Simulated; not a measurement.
# GeLa2S4Ba, PBEsol: a self-consistent calculation at fixed positions

Program: an electronic-structure code (development build), plane waves with its own PAW datasets. The cell is a known structure type with other elements put in, at an estimated volume. It was generated, and needn't be a real material.

## Input

Lengths are in Å, energies in eV and positions fractional. Keys for the starting density, mixing and convergence are left out.

```yaml
crystal:
  lattice:
    - [-3.55593, 3.55593, 4.175145]
    - [3.55593, -3.55593, 4.175145]
    - [3.55593, 3.55593, -4.175145]
  atoms:
    - { symbol: Ge, position: [0.5, 0.5, 0.0] }
    - { symbol: La, position: [0.75, 0.25, 0.5] }
    - { symbol: La, position: [0.25, 0.75, 0.5] }
    - { symbol: S, position: [0.5323, 0.5323, 0.3766] }
    - { symbol: S, position: [0.4677, 0.8443, 0.0] }
    - { symbol: S, position: [0.1557, 0.1557, 0.6234] }
    - { symbol: S, position: [0.8443, 0.4677, 0.0] }
    - { symbol: Ba, position: [0.0, 0.0, 0.0] }
kpoints:
  mp_grid: { grid: [4, 4, 4], shift: [0.5, 0.5, 0.5] }
magnetization:
  spin_polarized: false
scf:
  occupations: { method: fermi_dirac, width: 0.0166 }
  lower_state_search: "off"
hamiltonian:
  pseudopotentials: { kind: paw }
  xc: pbesol
basis:
  ecutwfc: 420
```

## Result

- Free energy: -25987.7712 eV per cell, -3248.4714 eV per atom (its zero depends on the PAW datasets)
- Energy extrapolated to zero smearing: -25987.7687 eV per cell
- Valence electrons: 70
- k-points at the start of the run: 11
- Spin: not polarised

Electrons near each atom are the smooth valence density's integral over a sphere (radii in Å: Ge 1.40, La 1.40, S 1.32, Ba 1.40). The spheres may overlap, only waves up to 11 Å⁻¹ are summed, and the values aren't ionic charges.

| Atom | Electrons |
|---|---|
| Ge 1 | 13.21 |
| La 2 | 8.34 |
| La 3 | 8.34 |
| S 4 | 5.46 |
| S 5 | 5.46 |
| S 6 | 5.46 |
| S 7 | 5.46 |
| Ba 8 | 7.37 |

Long-wave Fourier components of the smooth valence density, as its integral over the cell times exp(-iG·r), in electrons:

| h k l | d, Å | Re | Im |
|---|---|---|---|
| 0 1 0 | 5.414 | -9.29 | 0.00 |
| 0 1 -1 | 5.414 | -9.29 | 0.00 |
| 1 0 0 | 5.414 | -9.29 | 0.00 |
| 1 0 -1 | 5.414 | -9.29 | 0.00 |
| 0 0 1 | 5.029 | 6.19 | 0.00 |
| 1 -1 0 | 5.029 | 6.19 | 0.00 |
| 1 1 -1 | 4.175 | -1.96 | 0.00 |
| 1 -1 1 | 3.556 | 15.6 | 0.00 |
| 1 -1 -1 | 3.556 | 15.6 | 0.00 |
| 0 2 -1 | 3.212 | 22.1 | 9.49 |
| 1 1 0 | 3.212 | 22.1 | -9.49 |
| 1 1 -2 | 3.212 | 22.1 | -9.49 |
| 2 0 -1 | 3.212 | 22.1 | 9.49 |
| 0 1 1 | 2.972 | -4.64 | 5.63 |

This state isn't known to be the ground state.
